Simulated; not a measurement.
# O3Sn2K2, a composed functional: a self-consistent calculation at fixed positions

Program: an electronic-structure code (development build), plane waves with its own PAW datasets. The cell is strained, with displaced atoms. It was generated, and needn't be a real material.

## Input

Lengths are in Å, energies in eV and positions fractional. Keys for the starting density, mixing and convergence are left out.

```yaml
crystal:
  lattice:
    - [3.036782, 1.856468, 4.82308]
    - [-3.084521, 1.78103, 4.880438]
    - [-0.0892, -3.460127, 4.787419]
  atoms:
    - { symbol: O, position: [0.05879, 0.005728, 0.487721] }
    - { symbol: O, position: [0.505722, 0.98428, 0.027053] }
    - { symbol: O, position: [0.991722, 0.50548, 0.981059] }
    - { symbol: Sn, position: [0.240163, 0.216149, 0.241152] }
    - { symbol: Sn, position: [0.749349, 0.787808, 0.779219] }
    - { symbol: K, position: [0.024909, 0.005003, 0.996434] }
    - { symbol: K, position: [0.519862, 0.468842, 0.49897] }
kpoints:
  mp_grid: { grid: [2, 2, 2], shift: [0, 0, 0] }
magnetization:
  spin_polarized: false
scf:
  occupations: { method: cold, width: 0.0107 }
hamiltonian:
  pseudopotentials: { kind: paw }
  xc: { exchange: pbesol, correlation: pbesol, exx: { coeff: 0.266 } }
basis:
  ecutwfc: 420
```

## Result

The hybrid ran on the mesh above. Its free energy and density were then corrected to a 4×4×4 mesh, by adding the change that a PBEsol run showed between the two meshes.

- Free energy: -16688.2229 eV per cell, -2384.0318 eV per atom (its zero depends on the PAW datasets)
- Valence electrons: 64
- k-points at the start of the run: 8
- Spin: not polarised

Electrons near each atom are the smooth valence density's integral over a sphere (radii in Å: O 0.95, Sn 1.40, K 1.40). The spheres may overlap, only waves up to 11 Å⁻¹ are summed, and the values aren't ionic charges.

| Atom | Electrons |
|---|---|
| O 1 | 5.86 |
| O 2 | 5.80 |
| O 3 | 5.74 |
| Sn 4 | 13.14 |
| Sn 5 | 12.64 |
| K 6 | 7.83 |
| K 7 | 7.82 |

Long-wave Fourier components of the smooth valence density, as its integral over the cell times exp(-iG·r), in electrons:

| h k l | d, Å | Re | Im |
|---|---|---|---|
| 1 0 0 | 5.013 | 5.71 | -1.79 |
| 0 1 0 | 4.971 | 10.5 | -1.08 |
| 0 0 1 | 4.919 | 7.94 | -0.82 |
| 1 1 1 | 4.829 | -23.9 | 0.30 |
| 1 1 0 | 4.316 | -13.1 | -3.59 |
| 0 1 1 | 4.313 | -12.1 | 1.68 |
| 1 0 1 | 4.187 | -12.5 | 2.50 |
| 1 0 -1 | 3.083 | 22.5 | 1.01 |
| 1 -1 0 | 3.059 | 21.4 | -2.72 |
| 1 2 1 | 3.020 | 19.0 | 1.66 |
| 0 1 -1 | 3.017 | 21.6 | 3.77 |
| 2 1 1 | 2.993 | 21.2 | -0.58 |
| 1 1 2 | 2.952 | 19.6 | -2.78 |
| 1 -1 -1 | 2.634 | -7.54 | 2.92 |

This state isn't known to be the ground state.
